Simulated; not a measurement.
# Mn4U2, LDA with spin-orbit coupling: a self-consistent calculation at fixed positions

Program: an electronic-structure code (development build), plane waves with its own PAW datasets. The cell matches entry 1537956 of the Crystallography Open Database, at 1.043 times its volume per atom.

## Input

Lengths are in Å, energies in eV and positions fractional. Keys for the starting density, mixing and convergence are left out.

```yaml
crystal:
  lattice:
    - [0.0, 3.62526189, 3.62526189]
    - [3.62526189, 0.0, 3.62526189]
    - [3.62526189, 3.62526189, 0.0]
  atoms:
    - { symbol: Mn, position: [0.625, 0.625, 0.625], spin: 4.5, spin_axis: [0.70711, 0.70711, 0.0] }
    - { symbol: Mn, position: [0.125, 0.625, 0.625], spin: 4.5, spin_axis: [0.70711, 0.70711, 0.0] }
    - { symbol: Mn, position: [0.625, 0.625, 0.125], spin: 4.5, spin_axis: [0.70711, 0.70711, 0.0] }
    - { symbol: Mn, position: [0.625, 0.125, 0.625], spin: 4.5, spin_axis: [0.70711, 0.70711, 0.0] }
    - { symbol: U, position: [0.0, 0.0, 0.0], spin: 2, spin_axis: [0.70711, 0.70711, 0.0] }
    - { symbol: U, position: [0.25, 0.25, 0.25], spin: 2, spin_axis: [0.70711, 0.70711, 0.0] }
kpoints:
  mp_grid: { grid: [4, 4, 4], shift: [0.0, 0.0, 0.0] }
magnetization:
  noncollinear: true
  spin_orbit: true
scf:
  occupations: { method: gaussian, width: 0.2415 }
hamiltonian:
  pseudopotentials: { kind: paw_fr }
  xc: lda
basis:
  ecutwfc: 420
```

## Result

- Free energy: -42954.3397 eV per cell, -7159.0566 eV per atom (its zero depends on the PAW datasets)
- Energy extrapolated to zero smearing: -42954.1466 eV per cell
- Valence electrons: 88
- k-points at the start of the run: 18
- Spin: spinor wavefunctions
- Total spin moment of the cell: about (2.6, 2.6, 0.0) μB

Electrons near each atom are the smooth valence density's integral over a sphere (radii in Å: Mn 1.40, U 1.40). The spheres may overlap, only waves up to 11 Å⁻¹ are summed, and the values aren't ionic charges. The spin moments are the program's own, under a smooth weight round each atom that overlaps its neighbours', so an atom can show some of a neighbour's spin and they needn't add up to the total.

| Atom | Electrons | Spin moment (x, y, z), μB |
|---|---|---|
| Mn 1 | 14.84 | 0.94, 0.94, -0.01 |
| Mn 2 | 14.84 | 0.95, 0.95, 0.00 |
| Mn 3 | 14.84 | 0.94, 0.94, 0.01 |
| Mn 4 | 14.84 | 0.95, 0.95, 0.00 |
| U 5 | 11.09 | -0.51, -0.51, 0.00 |
| U 6 | 11.09 | -0.51, -0.51, 0.00 |

Long-wave Fourier components of the smooth valence density, as the integral over the cell of the density times exp(-iG·r), in electrons:

| h k l | d, Å | Re | Im |
|---|---|---|---|
| 0 0 1 | 4.186 | -8.96 | 8.96 |
| 0 1 0 | 4.186 | -8.96 | 8.96 |
| 1 0 0 | 4.186 | -8.96 | 8.96 |
| 1 1 1 | 4.186 | -8.96 | -8.96 |
| 0 1 -1 | 2.563 | 7.92 | 0.00 |
| 1 0 -1 | 2.563 | 7.92 | 0.00 |
| 1 1 2 | 2.563 | 7.92 | 0.00 |
| 1 -1 0 | 2.563 | 7.92 | 0.00 |
| 1 2 1 | 2.563 | 7.92 | 0.00 |
| 2 1 1 | 2.563 | 7.92 | 0.00 |
| 0 1 2 | 2.186 | 14.1 | 14.1 |
| 0 2 1 | 2.186 | 14.1 | 14.1 |
| 1 0 2 | 2.186 | 14.1 | 14.1 |
| 1 1 -1 | 2.186 | 14.1 | -14.1 |

This state isn't known to be the ground state. An open f shell has many self-consistent states, and a run often ends in a higher one.
